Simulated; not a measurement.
# O2Na5TiS, a composed functional: a self-consistent calculation at fixed positions

Program: an electronic-structure code (development build), plane waves with its own PAW datasets. The cell is a known structure type with other elements put in, at an estimated volume. It was generated, and needn't be a real material.

## Input

Lengths are in Å, energies in eV and positions fractional. Keys for the starting density, mixing and convergence are left out.

```yaml
crystal:
  lattice:
    - [4.54194491, 0.0, 0.0]
    - [0.0, 4.54194491, 0.0]
    - [0.0, 0.0, 8.17739661]
  atoms:
    - { symbol: O, position: [0.0, 0.0, 0.2198] }
    - { symbol: O, position: [0.0, 0.0, 0.7802] }
    - { symbol: Na, position: [0.5, 0.0, 0.2622] }
    - { symbol: Na, position: [0.0, 0.5, 0.2622] }
    - { symbol: Na, position: [0.5, 0.0, 0.7378] }
    - { symbol: Na, position: [0.0, 0.5, 0.7378] }
    - { symbol: Ti, position: [0.0, 0.0, 0.0] }
    - { symbol: Na, position: [0.0, 0.0, 0.5] }
    - { symbol: S, position: [0.5, 0.5, 0.5] }
kpoints:
  mp_grid: { grid: [4, 4, 3], shift: [0.0, 0.0, 0.5] }
magnetization:
  spin_polarized: false
scf:
  occupations: { method: fermi_dirac }
  lower_state_search: "off"
hamiltonian:
  pseudopotentials: { kind: paw }
  xc: { exchange: { rpbe: 0.48, slater: 0.52 }, correlation: lda }
basis:
  ecutwfc: 420
```

## Result

- Free energy: -11934.4846 eV per cell, -1326.0538 eV per atom (its zero depends on the PAW datasets)
- Energy extrapolated to zero smearing: -11934.4250 eV per cell
- Valence electrons: 75
- k-points at the start of the run: 12
- Spin: not polarised

Electrons near each atom are the smooth valence density's integral over a sphere (radii in Å: O 0.95, Na 1.40, Ti 1.40, S 1.32). The spheres may overlap, only waves up to 11 Å⁻¹ are summed, and the values aren't ionic charges.

| Atom | Electrons |
|---|---|
| O 1 | 5.75 |
| O 2 | 5.75 |
| Na 3 | 8.41 |
| Na 4 | 8.41 |
| Na 5 | 8.41 |
| Na 6 | 8.41 |
| Ti 7 | 11.70 |
| Na 8 | 8.39 |
| S 9 | 5.29 |

Long-wave Fourier components of the smooth valence density, as its integral over the cell times exp(-iG·r), in electrons:

| h k l | d, Å | Re | Im |
|---|---|---|---|
| 0 0 1 | 8.177 | -3.26 | 0.00 |
| 0 1 0 | 4.542 | 23.4 | 0.00 |
| 1 0 0 | 4.542 | 23.4 | 0.00 |
| 0 0 2 | 4.089 | -18.7 | 0.00 |
| 0 1 1 | 3.971 | 7.29 | 0.00 |
| 0 1 -1 | 3.971 | 7.29 | 0.00 |
| 1 0 1 | 3.971 | 7.29 | 0.00 |
| 1 0 -1 | 3.971 | 7.29 | 0.00 |
| 1 1 0 | 3.212 | -0.36 | 0.00 |
| 1 -1 0 | 3.212 | -0.36 | 0.00 |
| 0 1 2 | 3.039 | 2.58 | 0.00 |
| 0 1 -2 | 3.039 | 2.58 | 0.00 |
| 1 0 2 | 3.039 | 2.58 | 0.00 |
| 1 0 -2 | 3.039 | 2.58 | 0.00 |

This state isn't known to be the ground state.
